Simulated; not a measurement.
# Sm2Cl2O4H4, PBE: a self-consistent calculation at fixed positions

Program: an electronic-structure code (development build), plane waves with its own PAW datasets. The cell is a known structure type with other elements put in, then strained and with its atoms displaced. It was generated, and needn't be a real material.

## Input

Lengths are in Å, energies in eV and positions fractional. Keys for the starting density, mixing and convergence are left out.

```yaml
crystal:
  lattice:
    - [6.374095, -0.041533, -0.214276]
    - [-0.023596, 3.571287, -0.032165]
    - [-1.957577, -0.046632, 6.428]
  atoms:
    - { symbol: Sm, position: [0.285663, 0.234282, 0.102219] }
    - { symbol: Sm, position: [0.714153, 0.772817, 0.887173] }
    - { symbol: Cl, position: [0.222874, 0.761336, 0.431063] }
    - { symbol: Cl, position: [0.773349, 0.249586, 0.590727] }
    - { symbol: O, position: [0.110946, 0.753243, 0.900704] }
    - { symbol: O, position: [0.890052, 0.248337, 0.095559] }
    - { symbol: H, position: [0.12278, 0.749348, 0.760461] }
    - { symbol: H, position: [0.866138, 0.245247, 0.236047] }
    - { symbol: O, position: [0.543575, 0.757502, 0.160904] }
    - { symbol: O, position: [0.458688, 0.236114, 0.840075] }
    - { symbol: H, position: [0.647347, 0.745186, 0.303996] }
    - { symbol: H, position: [0.353795, 0.229275, 0.701509] }
kpoints:
  mp_grid: { grid: [3, 5, 3], shift: [0.5, 0.0, 0.5] }
magnetization:
  spin_polarized: false
scf:
  occupations: { method: fermi_dirac }
  lower_state_search: "off"
hamiltonian:
  pseudopotentials: { kind: paw }
  xc: pbe
basis:
  ecutwfc: 420
```

## Result

- Free energy: -20985.4495 eV per cell, -1748.7875 eV per atom (its zero depends on the PAW datasets)
- Energy extrapolated to zero smearing: -20984.7297 eV per cell
- Valence electrons: 74
- k-points at the start of the run: 23
- Spin: not polarised

Electrons near each atom are the smooth valence density's integral over a sphere (radii in Å: Sm 1.40, Cl 1.28, O 0.95, H 0.66). The spheres may overlap, only waves up to 11 Å⁻¹ are summed, and the values aren't ionic charges.

| Atom | Electrons |
|---|---|
| Sm 1 | 13.73 |
| Sm 2 | 13.75 |
| Cl 3 | 6.24 |
| Cl 4 | 6.27 |
| O 5 | 5.90 |
| O 6 | 5.86 |
| H 7 | 1.04 |
| H 8 | 0.95 |
| O 9 | 5.87 |
| O 10 | 5.91 |
| H 11 | 1.03 |
| H 12 | 1.09 |

Long-wave Fourier components of the smooth valence density, as its integral over the cell times exp(-iG·r), in electrons:

| h k l | d, Å | Re | Im |
|---|---|---|---|
| 0 0 1 | 6.358 | 25.3 | 1.53 |
| 1 0 0 | 6.034 | -6.08 | 0.10 |
| 1 0 -1 | 5.320 | 7.66 | -0.06 |
| 1 0 1 | 3.805 | -12.9 | -0.09 |
| 0 1 0 | 3.571 | 3.65 | -0.04 |
| 1 0 -2 | 3.284 | 9.54 | -1.93 |
| 0 0 2 | 3.179 | 5.33 | -0.19 |
| 2 0 -1 | 3.149 | -5.81 | 1.20 |
| 0 1 -1 | 3.139 | 6.91 | -1.21 |
| 1 -1 0 | 3.098 | 5.57 | -0.10 |
| 0 1 1 | 3.089 | -3.14 | -0.31 |
| 1 1 0 | 3.049 | -7.39 | 0.11 |
| 2 0 0 | 3.017 | -13.2 | -0.30 |
| 1 -1 -1 | 2.965 | 5.95 | 0.89 |

This state isn't known to be the ground state.
